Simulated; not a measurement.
# In5CoHo, PBE: a self-consistent calculation at fixed positions

Program: an electronic-structure code (development build), plane waves with its own PAW datasets. The cell matches entry 1524639 of the Crystallography Open Database, at 0.989 times its volume per atom.

## Input

Lengths are in Å, energies in eV and positions fractional. Keys for the starting density, mixing and convergence are left out.

```yaml
crystal:
  lattice:
    - [4.530147, 0.0, 0.0]
    - [0.0, 4.530147, 0.0]
    - [0.0, 0.0, 7.383532]
  atoms:
    - { symbol: In, position: [0.0, 0.5, 0.3051] }
    - { symbol: In, position: [0.5, 0.0, 0.3051] }
    - { symbol: In, position: [0.0, 0.5, 0.6949] }
    - { symbol: In, position: [0.5, 0.0, 0.6949] }
    - { symbol: Co, position: [0.0, 0.0, 0.5] }
    - { symbol: In, position: [0.5, 0.5, 0.0] }
    - { symbol: Ho, position: [0.0, 0.0, 0.0] }
kpoints:
  mp_grid: { grid: [4, 4, 3], shift: [0.5, 0.5, 0.5] }
magnetization:
  spin_polarized: false
scf:
  occupations: { method: fermi_dirac }
  lower_state_search: "off"
hamiltonian:
  pseudopotentials: { kind: paw }
  xc: pbe
basis:
  ecutwfc: 420
```

## Result

- Free energy: -44434.2031 eV per cell, -6347.7433 eV per atom (its zero depends on the PAW datasets)
- Energy extrapolated to zero smearing: -44433.8340 eV per cell
- Valence electrons: 103
- k-points at the start of the run: 6
- Spin: not polarised

Electrons near each atom are the smooth valence density's integral over a sphere (radii in Å: In 1.40, Co 1.39, Ho 1.40). The spheres may overlap, only waves up to 11 Å⁻¹ are summed, and the values aren't ionic charges.

| Atom | Electrons |
|---|---|
| In 1 | 11.58 |
| In 2 | 11.58 |
| In 3 | 11.58 |
| In 4 | 11.58 |
| Co 5 | 16.69 |
| In 6 | 11.53 |
| Ho 7 | 19.03 |

Long-wave Fourier components of the smooth valence density, as its integral over the cell times exp(-iG·r), in electrons:

| h k l | d, Å | Re | Im |
|---|---|---|---|
| 0 0 1 | 7.383 | -1.06 | 0.00 |
| 0 1 0 | 4.530 | 21.8 | 0.00 |
| 1 0 0 | 4.530 | 21.8 | 0.00 |
| 0 1 1 | 3.861 | -7.56 | 0.00 |
| 0 1 -1 | 3.861 | -7.56 | 0.00 |
| 1 0 1 | 3.861 | -7.56 | 0.00 |
| 1 0 -1 | 3.861 | -7.56 | 0.00 |
| 0 0 2 | 3.692 | 10.9 | 0.00 |
| 1 1 0 | 3.203 | 3.19 | 0.00 |
| 1 -1 0 | 3.203 | 3.19 | 0.00 |
| 1 1 1 | 2.939 | 18.3 | 0.00 |
| 1 1 -1 | 2.939 | 18.3 | 0.00 |
| 1 -1 1 | 2.939 | 18.3 | 0.00 |
| 1 -1 -1 | 2.939 | 18.3 | 0.00 |

This state isn't known to be the ground state.
